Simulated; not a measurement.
# Fe2Si4Er4, PBE: a self-consistent calculation at fixed positions

Program: an electronic-structure code (development build), plane waves with its own PAW datasets. The cell is strained, with displaced atoms. It was generated, and needn't be a real material.

## Input

Lengths are in Å, energies in eV and positions fractional. Keys for the starting density, mixing and convergence are left out.

```yaml
crystal:
  lattice:
    - [0.059271, 4.055263, 0.078953]
    - [5.012771, -1.952807, 0.085699]
    - [-0.64572, 1.854467, -8.375681]
  atoms:
    - { symbol: Fe, position: [0.239869, 0.904096, 0.356808] }
    - { symbol: Fe, position: [0.816621, 0.105512, 0.609713] }
    - { symbol: Si, position: [0.371639, 0.286923, 0.563762] }
    - { symbol: Si, position: [0.655555, 0.757214, 0.435867] }
    - { symbol: Si, position: [0.445831, 0.863261, 0.90767] }
    - { symbol: Si, position: [0.572629, 0.171647, 0.122195] }
    - { symbol: Er, position: [0.904898, 0.684905, 0.697286] }
    - { symbol: Er, position: [0.038852, 0.335891, 0.335063] }
    - { symbol: Er, position: [0.155102, 0.246724, 0.916522] }
    - { symbol: Er, position: [0.8191, 0.670979, 0.086099] }
kpoints:
  mp_grid: { grid: [5, 4, 2], shift: [0.0, 0.5, 0.0] }
magnetization:
  spin_polarized: false
scf:
  occupations: { method: fermi_dirac }
  lower_state_search: "off"
hamiltonian:
  pseudopotentials: { kind: paw }
  xc: pbe
basis:
  ecutwfc: 420
```

## Result

- Free energy: -59851.0554 eV per cell, -5985.1055 eV per atom (its zero depends on the PAW datasets)
- Energy extrapolated to zero smearing: -59850.0154 eV per cell
- Valence electrons: 136
- k-points at the start of the run: 20
- Spin: not polarised

Electrons near each atom are the smooth valence density's integral over a sphere (radii in Å: Fe 1.40, Si 1.40, Er 1.40). The spheres may overlap, only waves up to 11 Å⁻¹ are summed, and the values aren't ionic charges.

| Atom | Electrons |
|---|---|
| Fe 1 | 16.00 |
| Fe 2 | 16.21 |
| Si 3 | 3.83 |
| Si 4 | 3.86 |
| Si 5 | 3.72 |
| Si 6 | 3.81 |
| Er 7 | 20.25 |
| Er 8 | 20.28 |
| Er 9 | 20.27 |
| Er 10 | 20.27 |

Long-wave Fourier components of the smooth valence density, as its integral over the cell times exp(-iG·r), in electrons:

| h k l | d, Å | Re | Im |
|---|---|---|---|
| 0 0 1 | 8.391 | -3.94 | -1.32 |
| 0 1 0 | 5.015 | -0.10 | -2.10 |
| 0 1 -1 | 4.516 | -11.9 | -1.55 |
| 0 0 2 | 4.196 | -1.78 | 3.97 |
| 0 1 1 | 4.120 | -13.3 | 5.58 |
| 1 0 0 | 3.759 | 46.4 | 5.98 |
| 1 0 1 | 3.639 | -16.8 | 1.77 |
| 1 -1 1 | 3.638 | 23.6 | 3.01 |
| 1 -1 0 | 3.632 | 12.1 | -3.15 |
| 0 1 -2 | 3.396 | -22.3 | -13.4 |
| 1 0 -1 | 3.253 | 9.23 | -3.82 |
| 1 -1 2 | 3.105 | -8.27 | 2.21 |
| 1 -1 -1 | 3.095 | 21.7 | -19.5 |
| 0 1 2 | 3.065 | 31.5 | -4.15 |

This state isn't known to be the ground state.
